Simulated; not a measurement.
# Rb, PBE: a self-consistent calculation at fixed positions

Program: an electronic-structure code (development build), plane waves with its own PAW datasets. The system is an isolated atom, molecule or cluster in a periodic box.

## Input

Lengths are in Å, energies in eV and positions fractional. Keys for the starting density, mixing and convergence are left out.

```yaml
crystal:
  lattice:
    - [8.429466, 0.0, 0.0]
    - [0.0, 11.150772, 0.0]
    - [0.0, 0.0, 9.949746]
  atoms:
    - { symbol: Rb, position: [0.834621, 0.409612, 0.352249] }
kpoints:
  mp_grid: { grid: [1, 1, 1], shift: [0.0, 0.0, 0.0] }
magnetization:
  spin_polarized: false
scf:
  occupations: { method: fermi_dirac, width: 0.0138 }
  lower_state_search: "off"
hamiltonian:
  pseudopotentials: { kind: paw }
  xc: pbe
basis:
  ecutwfc: 420
```

## Result

- Free energy: -3266.6245 eV per cell, -3266.6245 eV per atom (its zero depends on the PAW datasets)
- Energy extrapolated to zero smearing: -3266.6149 eV per cell
- Valence electrons: 9
- k-points at the start of the run: 1
- Spin: not polarised

Electrons near each atom are the smooth valence density's integral over a sphere (radii in Å: Rb 1.40). The spheres may overlap, only waves up to 11 Å⁻¹ are summed, and the values aren't ionic charges.

| Atom | Electrons |
|---|---|
| Rb 1 | 7.42 |

Long-wave Fourier components of the smooth valence density, as its integral over the cell times exp(-iG·r), in electrons:

| h k l | d, Å | Re | Im |
|---|---|---|---|
| 0 1 0 | 11.151 | -6.95 | -4.43 |
| 0 0 1 | 9.950 | -4.82 | -6.45 |
| 1 0 0 | 8.430 | 3.89 | 6.62 |
| 0 1 1 | 7.424 | 0.56 | 7.49 |
| 0 1 -1 | 7.424 | 7.03 | -2.65 |
| 1 1 0 | 6.724 | 0.26 | -7.21 |
| 1 -1 0 | 6.724 | -6.43 | -3.28 |
| 1 0 1 | 6.432 | 2.74 | -6.55 |
| 1 0 -1 | 6.432 | -7.06 | -0.79 |
| 0 2 0 | 5.575 | 2.86 | 6.15 |
| 1 1 1 | 5.571 | -5.52 | 3.83 |
| 1 1 -1 | 5.571 | 5.23 | 4.21 |
| 1 -1 1 | 5.571 | 1.14 | 6.62 |
| 1 -1 -1 | 5.571 | 6.02 | -2.96 |

This state isn't known to be the ground state.
